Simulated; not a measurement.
# YAg4In8, a composed functional: a self-consistent calculation at fixed positions

Program: an electronic-structure code (development build), plane waves with its own PAW datasets. The cell is a known structure type with other elements put in, at an estimated volume. It was generated, and needn't be a real material.

## Input

Lengths are in Å, energies in eV and positions fractional. Keys for the starting density, mixing and convergence are left out.

```yaml
crystal:
  lattice:
    - [0.0, 0.0, 5.72921]
    - [4.879824, -4.879824, 2.864605]
    - [4.879824, 4.879824, -2.864605]
  atoms:
    - { symbol: "Y", position: [0.0, 0.0, 0.0] }
    - { symbol: Ag, position: [0.5, 0.0, 0.5] }
    - { symbol: Ag, position: [0.5, 0.5, 0.0] }
    - { symbol: Ag, position: [0.0, 0.0, 0.5] }
    - { symbol: Ag, position: [0.0, 0.5, 0.0] }
    - { symbol: In, position: [0.0, 0.34717, 0.34717] }
    - { symbol: In, position: [0.34717, 0.65283, 0.34717] }
    - { symbol: In, position: [0.0, 0.65283, 0.65283] }
    - { symbol: In, position: [0.65283, 0.34717, 0.65283] }
    - { symbol: In, position: [0.5, 0.78803, 0.78803] }
    - { symbol: In, position: [0.28803, 0.21197, 0.78803] }
    - { symbol: In, position: [0.5, 0.21197, 0.21197] }
    - { symbol: In, position: [0.71197, 0.78803, 0.21197] }
kpoints:
  mp_grid: { grid: [4, 3, 3], shift: [0.0, 0.0, 0.0] }
magnetization:
  spin_polarized: false
scf:
  occupations: { method: fermi_dirac }
  lower_state_search: "off"
hamiltonian:
  pseudopotentials: { kind: paw }
  xc: { exchange: { rpw86: 0.82, rpbe: 0.18 }, correlation: lda }
basis:
  ecutwfc: 420
```

## Result

- Free energy: -80210.7394 eV per cell, -6170.0569 eV per atom (its zero depends on the PAW datasets)
- Energy extrapolated to zero smearing: -80210.6466 eV per cell
- Valence electrons: 191
- k-points at the start of the run: 14
- Spin: not polarised

Electrons near each atom are the smooth valence density's integral over a sphere (radii in Å: Y 1.40, Ag 1.40, In 1.40). The spheres may overlap, only waves up to 11 Å⁻¹ are summed, and the values aren't ionic charges.

| Atom | Electrons |
|---|---|
| Y 1 | 8.83 |
| Ag 2 | 18.22 |
| Ag 3 | 18.22 |
| Ag 4 | 18.22 |
| Ag 5 | 18.22 |
| In 6 | 11.57 |
| In 7 | 11.56 |
| In 8 | 11.57 |
| In 9 | 11.56 |
| In 10 | 11.64 |
| In 11 | 11.64 |
| In 12 | 11.64 |
| In 13 | 11.64 |

Long-wave Fourier components of the smooth valence density, as its integral over the cell times exp(-iG·r), in electrons:

| h k l | d, Å | Re | Im |
|---|---|---|---|
| 0 0 1 | 6.901 | -6.27 | 0.00 |
| 0 1 0 | 6.901 | -6.27 | 0.00 |
| 1 0 0 | 4.941 | -8.85 | 0.00 |
| 1 0 -1 | 4.941 | -8.86 | 0.00 |
| 1 1 0 | 4.941 | -8.86 | 0.00 |
| 1 1 -1 | 4.941 | -8.86 | 0.00 |
| 0 1 1 | 4.880 | -40.6 | 0.00 |
| 0 1 -1 | 4.880 | -40.6 | 0.00 |
| 1 0 1 | 3.472 | 1.50 | 0.00 |
| 1 -1 0 | 3.472 | 1.50 | 0.00 |
| 1 -1 -1 | 3.472 | 1.48 | 0.00 |
| 1 0 -2 | 3.472 | 1.49 | 0.00 |
| 1 1 1 | 3.472 | 1.48 | 0.00 |
| 1 1 -2 | 3.472 | 1.49 | 0.00 |

This state isn't known to be the ground state.
